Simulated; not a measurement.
# Li2F, a composed functional: a self-consistent calculation at fixed positions

Program: an electronic-structure code (development build), plane waves with its own PAW datasets. The cell is a known structure type with other elements put in, at an estimated volume. It was generated, and needn't be a real material.

## Input

Lengths are in Å, energies in eV and positions fractional. Keys for the starting density, mixing and convergence are left out.

```yaml
crystal:
  lattice:
    - [0.0, 2.741574, 2.741574]
    - [2.741574, 0.0, 2.741574]
    - [2.741574, 2.741574, 0.0]
  atoms:
    - { symbol: Li, position: [0.25, 0.25, 0.25] }
    - { symbol: Li, position: [0.75, 0.75, 0.75] }
    - { symbol: F, position: [0.0, 0.0, 0.0] }
kpoints:
  mp_grid: { grid: [3, 3, 3], shift: [0, 0, 0] }
magnetization:
  spin_polarized: false
scf:
  occupations: { method: gaussian, width: 0.1509 }
hamiltonian:
  pseudopotentials: { kind: paw }
  xc:
    exchange: pbe
    correlation: pbe
    exx: { coeff: 0.197, omega: 0.222 }
basis:
  ecutwfc: 420
```

## Result

The hybrid ran on the mesh above. Its free energy and density were then corrected to a 6×6×6 mesh, by adding the change that a PBE run showed between the two meshes.

- Free energy: -1219.0207 eV per cell, -406.3402 eV per atom (its zero depends on the PAW datasets)
- Valence electrons: 13
- k-points at the start of the run: 4
- Spin: not polarised

Electrons near each atom are the smooth valence density's integral over a sphere (radii in Å: Li 1.40, F 0.96). The spheres may overlap, only waves up to 11 Å⁻¹ are summed, and the values aren't ionic charges.

| Atom | Electrons |
|---|---|
| Li 1 | 2.53 |
| Li 2 | 2.53 |
| F 3 | 6.67 |

Long-wave Fourier components of the smooth valence density, as its integral over the cell times exp(-iG·r), in electrons:

| h k l | d, Å | Re | Im |
|---|---|---|---|
| 0 0 1 | 3.166 | 5.61 | 0.00 |
| 0 1 0 | 3.166 | 5.61 | 0.00 |
| 1 0 0 | 3.166 | 5.61 | 0.00 |
| 1 1 1 | 3.166 | 5.61 | 0.00 |
| 0 1 1 | 2.742 | 1.81 | 0.00 |
| 1 0 1 | 2.742 | 1.81 | 0.00 |
| 1 1 0 | 2.742 | 1.81 | 0.00 |
| 0 1 -1 | 1.939 | 6.77 | 0.00 |
| 1 0 -1 | 1.939 | 6.77 | 0.00 |
| 1 1 2 | 1.939 | 6.77 | 0.00 |
| 1 2 1 | 1.939 | 6.77 | 0.00 |
| 1 -1 0 | 1.939 | 6.77 | 0.00 |
| 2 1 1 | 1.939 | 6.77 | 0.00 |
| 0 1 2 | 1.653 | 3.06 | 0.00 |

This state isn't known to be the ground state.
